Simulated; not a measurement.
# CsF3Pb, PBE: a self-consistent calculation at fixed positions

Program: an electronic-structure code (development build), plane waves with its own PAW datasets. The cell is strained, with displaced atoms. It was generated, and needn't be a real material.

## Input

Lengths are in Å, energies in eV and positions fractional. Keys for the starting density, mixing and convergence are left out.

```yaml
crystal:
  lattice:
    - [4.510952, -0.017834, -0.089896]
    - [-0.017834, 4.680642, 0.006496]
    - [-0.089896, 0.006496, 4.748955]
  atoms:
    - { symbol: Cs, position: [0.450088, 0.497187, 0.535615] }
    - { symbol: F, position: [0.532144, 0.009074, 0.970468] }
    - { symbol: F, position: [0.060361, 0.467269, 0.046983] }
    - { symbol: F, position: [0.987517, 0.96883, 0.503301] }
    - { symbol: Pb, position: [0.99114, 0.983442, 0.05154] }
kpoints:
  mp_grid: { grid: [4, 4, 4], shift: [0.5, 0.5, 0.0] }
magnetization:
  spin_polarized: false
scf:
  occupations: { method: gaussian, width: 0.0726 }
  lower_state_search: "off"
hamiltonian:
  pseudopotentials: { kind: paw }
  xc: pbe
basis:
  ecutwfc: 420
```

## Result

- Free energy: -20005.6889 eV per cell, -4001.1378 eV per atom (its zero depends on the PAW datasets)
- Energy extrapolated to zero smearing: -20005.6889 eV per cell
- Valence electrons: 44
- k-points at the start of the run: 32
- Spin: not polarised

Electrons near each atom are the smooth valence density's integral over a sphere (radii in Å: Cs 1.40, F 0.96, Pb 1.40). The spheres may overlap, only waves up to 11 Å⁻¹ are summed, and the values aren't ionic charges.

| Atom | Electrons |
|---|---|
| Cs 1 | 6.71 |
| F 2 | 6.73 |
| F 3 | 6.70 |
| F 4 | 6.71 |
| Pb 5 | 12.08 |

Long-wave Fourier components of the smooth valence density, as the integral over the cell of the density times exp(-iG·r), in electrons:

| h k l | d, Å | Re | Im |
|---|---|---|---|
| 0 0 1 | 4.746 | 10.6 | -2.59 |
| 0 1 0 | 4.681 | 11.3 | 0.57 |
| 1 0 0 | 4.508 | 11.2 | -1.73 |
| 0 1 1 | 3.337 | 5.87 | -2.23 |
| 1 0 -1 | 3.334 | 5.46 | 5.98 |
| 0 1 -1 | 3.328 | 5.88 | -1.18 |
| 1 -1 0 | 3.260 | 6.66 | 3.90 |
| 1 1 0 | 3.235 | 5.54 | 6.42 |
| 1 0 1 | 3.207 | 4.11 | -5.66 |
| 1 -1 -1 | 2.725 | -10.7 | 4.27 |
| 1 1 -1 | 2.706 | -10.9 | 1.95 |
| 1 -1 1 | 2.650 | -9.62 | 1.88 |
| 1 1 1 | 2.641 | -10.4 | 0.11 |
| 0 0 2 | 2.373 | 19.0 | -5.20 |

This state isn't known to be the ground state.
